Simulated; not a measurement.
# Co2Ag2Fe, a composed functional +U: a self-consistent calculation at fixed positions

Program: an electronic-structure code (development build), plane waves with its own PAW datasets. The cell is disordered. It was generated, and needn't be a real material.

## Input

Lengths are in Å, energies in eV and positions fractional. Keys for the starting density, mixing and convergence are left out.

```yaml
crystal:
  lattice:
    - [4.018409, -0.446402, -0.355556]
    - [0.276134, 4.806418, 0.032606]
    - [0.028203, 0.151224, 4.214873]
  atoms:
    - { symbol: Co, position: [0.832773, 0.123356, 0.118242] }
    - { symbol: Co, position: [0.805842, 0.573958, 0.203365] }
    - { symbol: Ag, position: [0.300898, 0.844865, 0.075395] }
    - { symbol: Ag, position: [0.68254, 0.869674, 0.622816] }
    - { symbol: Fe, position: [0.344445, 0.367647, 0.818445] }
kpoints:
  mp_grid: { grid: [5, 4, 4], shift: [0.5, 0.0, 0.0] }
magnetization:
  spin_polarized: false
scf:
  occupations: { method: fermi_dirac, width: 0.0796 }
  lower_state_search: "off"
hamiltonian:
  pseudopotentials: { kind: paw }
  xc: { exchange: { slater: 0.22, b88: 0.78 }, correlation: lda }
  hubbard:
    projectors: all-electron-ortho-atomic
    sites:
      - { species: Co, l: d, u_eff: 5.68 }
      - { species: Fe, l: d, u_eff: 6.06 }
basis:
  ecutwfc: 420
```

## Result

- Free energy: -29993.0680 eV per cell, -5998.6136 eV per atom (its zero depends on the PAW datasets)
- Energy extrapolated to zero smearing: -29993.0343 eV per cell
- Valence electrons: 88
- k-points at the start of the run: 42
- Spin: not polarised

Electrons near each atom are the smooth valence density's integral over a sphere (radii in Å: Co 1.39, Ag 1.40, Fe 1.40). The spheres may overlap, only waves up to 11 Å⁻¹ are summed, and the values aren't ionic charges.

| Atom | Electrons |
|---|---|
| Co 1 | 16.89 |
| Co 2 | 16.77 |
| Ag 3 | 18.48 |
| Ag 4 | 18.32 |
| Fe 5 | 15.18 |

Eigenvalues of the Hubbard occupation matrices (for one spin):

- Co 1 3d: 0.24 0.92 0.93 0.96 0.97
- Co 2 3d: 0.23 0.90 0.94 0.96 0.98
- Fe 5 3d: 0.07 0.30 0.98 0.98 0.99

Long-wave Fourier components of the smooth valence density, as its integral over the cell times exp(-iG·r), in electrons:

| h k l | d, Å | Re | Im |
|---|---|---|---|
| 0 1 0 | 4.804 | 7.94 | 11.0 |
| 0 0 1 | 4.199 | 23.0 | -7.93 |
| 1 0 0 | 4.039 | -6.19 | 14.5 |
| 0 1 1 | 3.224 | 5.86 | -5.34 |
| 1 -1 0 | 3.171 | 2.21 | 9.88 |
| 0 1 -1 | 3.103 | -5.30 | -6.38 |
| 1 0 -1 | 3.039 | -10.5 | 4.64 |
| 1 1 0 | 3.018 | -3.92 | -0.05 |
| 1 0 1 | 2.798 | 16.7 | -26.0 |
| 1 -1 -1 | 2.648 | 3.31 | -22.8 |
| 1 1 -1 | 2.495 | 38.4 | 5.83 |
| 1 -1 1 | 2.427 | -22.1 | 12.8 |
| 1 1 1 | 2.408 | -2.71 | -17.1 |
| 0 2 0 | 2.402 | 1.41 | 9.90 |

A later search on this cell and these settings reached a state 33 meV per atom lower, so the state above isn't the ground state.
